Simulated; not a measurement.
# Co4As4Se4, PBE: a self-consistent calculation at fixed positions

Program: an electronic-structure code (development build), plane waves with its own PAW datasets. The cell is a known structure type with other elements put in, at an estimated volume. It was generated, and needn't be a real material.

## Input

Lengths are in Å, energies in eV and positions fractional. Keys for the starting density, mixing and convergence are left out.

```yaml
crystal:
  lattice:
    - [5.706035, 0.0, 0.0]
    - [0.0, 5.700933, 0.0]
    - [0.0, 0.0, 5.680525]
  atoms:
    - { symbol: Co, position: [0.9955, 0.2596, 0.0] }
    - { symbol: Co, position: [0.0045, 0.7404, 0.5] }
    - { symbol: Co, position: [0.5045, 0.2596, 0.5] }
    - { symbol: Co, position: [0.4955, 0.7404, 0.0] }
    - { symbol: As, position: [0.3845, 0.6314, 0.3809] }
    - { symbol: As, position: [0.6155, 0.3686, 0.8809] }
    - { symbol: As, position: [0.1155, 0.6314, 0.8809] }
    - { symbol: As, position: [0.8845, 0.3686, 0.3809] }
    - { symbol: Se, position: [0.6195, 0.8694, 0.6168] }
    - { symbol: Se, position: [0.3805, 0.1306, 0.1168] }
    - { symbol: Se, position: [0.8805, 0.8694, 0.1168] }
    - { symbol: Se, position: [0.1195, 0.1306, 0.6168] }
kpoints:
  mp_grid: { grid: [3, 3, 3], shift: [0.0, 0.5, 0.5] }
magnetization:
  spin_polarized: false
scf:
  occupations: { method: methfessel_paxton, width: 0.0353 }
  lower_state_search: "off"
hamiltonian:
  pseudopotentials: { kind: paw }
  xc: pbe
basis:
  ecutwfc: 420
```

## Result

- Free energy: -61809.4526 eV per cell, -5150.7877 eV per atom (its zero depends on the PAW datasets)
- Energy extrapolated to zero smearing: -61809.4526 eV per cell
- Valence electrons: 192
- k-points at the start of the run: 8
- Spin: not polarised

Electrons near each atom are the smooth valence density's integral over a sphere (radii in Å: Co 1.39, As 1.40, Se 1.40). The spheres may overlap, only waves up to 11 Å⁻¹ are summed, and the values aren't ionic charges.

| Atom | Electrons |
|---|---|
| Co 1 | 17.17 |
| Co 2 | 17.17 |
| Co 3 | 17.17 |
| Co 4 | 17.17 |
| As 5 | 14.32 |
| As 6 | 14.32 |
| As 7 | 14.32 |
| As 8 | 14.32 |
| Se 9 | 15.25 |
| Se 10 | 15.25 |
| Se 11 | 15.25 |
| Se 12 | 15.25 |

Long-wave Fourier components of the smooth valence density, as the integral over the cell of the density times exp(-iG·r), in electrons:

| h k l | d, Å | Re | Im |
|---|---|---|---|
| 0 1 0 | 5.701 | -1.02 | 0.00 |
| 1 1 0 | 4.033 | -0.68 | 0.00 |
| 1 -1 0 | 4.033 | 0.68 | 0.00 |
| 1 1 1 | 3.288 | 0.54 | -17.5 |
| 1 1 -1 | 3.288 | -0.54 | -17.5 |
| 1 -1 1 | 3.288 | -0.54 | 17.5 |
| 1 -1 -1 | 3.288 | 0.54 | 17.5 |
| 2 0 0 | 2.853 | 56.7 | 0.00 |
| 0 2 0 | 2.850 | -54.9 | 0.00 |
| 0 0 2 | 2.840 | 56.3 | -3.16 |
| 2 1 0 | 2.551 | -3.92 | 0.00 |
| 2 -1 0 | 2.551 | -3.92 | 0.00 |
| 1 2 0 | 2.550 | -50.0 | 0.00 |
| 1 -2 0 | 2.550 | 50.0 | 0.00 |

This state isn't known to be the ground state. Spin polarisation was switched off, and a magnetic state may lie much lower.
